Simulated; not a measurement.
# Zr2In2Au3, a composed functional: a self-consistent calculation at fixed positions

Program: an electronic-structure code (development build), plane waves with its own PAW datasets. The cell is a crystal's, with a point defect. It was generated, and needn't be a real material.

## Input

Lengths are in Å, energies in eV and positions fractional. Keys for the starting density, mixing and convergence are left out.

```yaml
crystal:
  lattice:
    - [-6.512552, 3.356584, 3.28846]
    - [3.376011, 0.076654, 3.451277]
    - [3.352369, 3.448474, 0.100296]
  atoms:
    - { symbol: Zr, position: [0.246338, 0.85424, 0.709861] }
    - { symbol: Zr, position: [0.745467, 0.210673, 0.331222] }
    - { symbol: In, position: [0.007894, 0.020577, 0.001107] }
    - { symbol: In, position: [0.536139, 0.477199, 0.522359] }
    - { symbol: Au, position: [0.626782, 0.812415, 0.88177] }
    - { symbol: Au, position: [0.38737, 0.15527, 0.156848] }
    - { symbol: Au, position: [0.851933, 0.622915, 0.589416] }
kpoints:
  mp_grid: { grid: [3, 5, 5], shift: [0.0, 0.0, 0.0] }
magnetization:
  spin_polarized: false
scf:
  occupations: { method: fermi_dirac }
  lower_state_search: "off"
hamiltonian:
  pseudopotentials: { kind: paw }
  xc: { exchange: r2scan, correlation: pbe }
basis:
  ecutwfc: 500
```

## Result

- Free energy: -59098.2100 eV per cell, -8442.6014 eV per atom (its zero depends on the PAW datasets)
- Energy extrapolated to zero smearing: -59098.1651 eV per cell
- Valence electrons: 107
- k-points at the start of the run: 38
- Spin: not polarised

Electrons near each atom are the smooth valence density's integral over a sphere (radii in Å: Zr 1.40, In 1.40, Au 1.40). The spheres may overlap, only waves up to 11 Å⁻¹ are summed, and the values aren't ionic charges.

| Atom | Electrons |
|---|---|
| Zr 1 | 9.79 |
| Zr 2 | 10.10 |
| In 3 | 11.47 |
| In 4 | 11.75 |
| Au 5 | 18.10 |
| Au 6 | 18.02 |
| Au 7 | 18.15 |

Long-wave Fourier components of the smooth valence density, as its integral over the cell times exp(-iG·r), in electrons:

| h k l | d, Å | Re | Im |
|---|---|---|---|
| 1 0 0 | 7.657 | -14.9 | 17.3 |
| 0 1 0 | 4.087 | 10.1 | 7.47 |
| 1 -1 -1 | 4.085 | 16.1 | 13.0 |
| 0 0 1 | 4.084 | 0.61 | 7.40 |
| 0 1 1 | 3.997 | -2.93 | -9.88 |
| 1 -1 0 | 3.879 | 13.4 | -20.7 |
| 1 0 -1 | 3.842 | 4.76 | -17.3 |
| 2 0 0 | 3.828 | 0.22 | 7.58 |
| 1 0 1 | 3.405 | -9.07 | -5.23 |
| 1 1 0 | 3.383 | -9.00 | -7.71 |
| 2 -1 -1 | 3.308 | -9.41 | 2.62 |
| 1 1 1 | 3.173 | 3.12 | -4.33 |
| 2 -1 0 | 3.055 | -13.0 | 1.27 |
| 2 0 -1 | 3.019 | -3.15 | -6.01 |

This state isn't known to be the ground state.
